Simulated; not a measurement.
# PbO2H2Br2, HSE06: a self-consistent calculation at fixed positions

Program: an electronic-structure code (development build), plane waves with its own PAW datasets. The system is an isolated atom, molecule or cluster in a periodic box.

## Input

Lengths are in Å, energies in eV and positions fractional. Keys for the starting density, mixing and convergence are left out.

```yaml
crystal:
  lattice:
    - [13.457499, 0.0, 0.0]
    - [0.0, 13.457499, 0.0]
    - [0.0, 0.0, 13.457499]
  atoms:
    - { symbol: Pb, position: [0.5, 0.5, 0.5] }
    - { symbol: O, position: [0.657493616, 0.5, 0.5] }
    - { symbol: H, position: [0.687959902, 0.5, 0.565391052] }
    - { symbol: O, position: [0.5, 0.657493616, 0.5] }
    - { symbol: H, position: [0.5, 0.687959902, 0.565391052] }
    - { symbol: Br, position: [0.307389036, 0.5, 0.5] }
    - { symbol: Br, position: [0.5, 0.307389036, 0.5] }
kpoints:
  mp_grid: { grid: [1, 1, 1], shift: [0, 0, 0] }
magnetization:
  spin_polarized: false
scf:
  occupations: { method: fermi_dirac }
hamiltonian:
  pseudopotentials: { kind: paw }
  xc: hse06
basis:
  ecutwfc: 420
```

## Result

- Free energy: -18643.9923 eV per cell, -2663.4275 eV per atom (its zero depends on the PAW datasets)
- Valence electrons: 42
- k-points at the start of the run: 1
- Spin: not polarised

Electrons near each atom are the smooth valence density's integral over a sphere (radii in Å: Pb 1.40, O 0.95, H 0.66, Br 1.40). The spheres may overlap, only waves up to 11 Å⁻¹ are summed, and the values aren't ionic charges.

| Atom | Electrons |
|---|---|
| Pb 1 | 11.97 |
| O 2 | 5.78 |
| H 3 | 1.04 |
| O 4 | 5.78 |
| H 5 | 1.04 |
| Br 6 | 6.01 |
| Br 7 | 6.01 |

Long-wave Fourier components of the smooth valence density, as its integral over the cell times exp(-iG·r), in electrons:

| h k l | d, Å | Re | Im |
|---|---|---|---|
| 0 0 1 | 13.457 | -40.6 | 0.58 |
| 0 1 0 | 13.457 | -32.8 | -0.46 |
| 1 0 0 | 13.457 | -32.8 | -0.46 |
| 0 1 1 | 9.516 | 31.5 | -0.10 |
| 0 1 -1 | 9.516 | 32.0 | 0.73 |
| 1 0 1 | 9.516 | 31.5 | -0.10 |
| 1 0 -1 | 9.516 | 32.0 | 0.73 |
| 1 1 0 | 9.516 | 24.3 | 0.56 |
| 1 -1 0 | 9.516 | 24.3 | 0.00 |
| 1 1 1 | 7.770 | -23.1 | -0.03 |
| 1 1 -1 | 7.770 | -24.1 | -0.55 |
| 1 -1 1 | 7.770 | -23.6 | 0.26 |
| 1 -1 -1 | 7.770 | -23.6 | -0.26 |
| 0 0 2 | 6.729 | 36.6 | -1.00 |

This state isn't known to be the ground state.
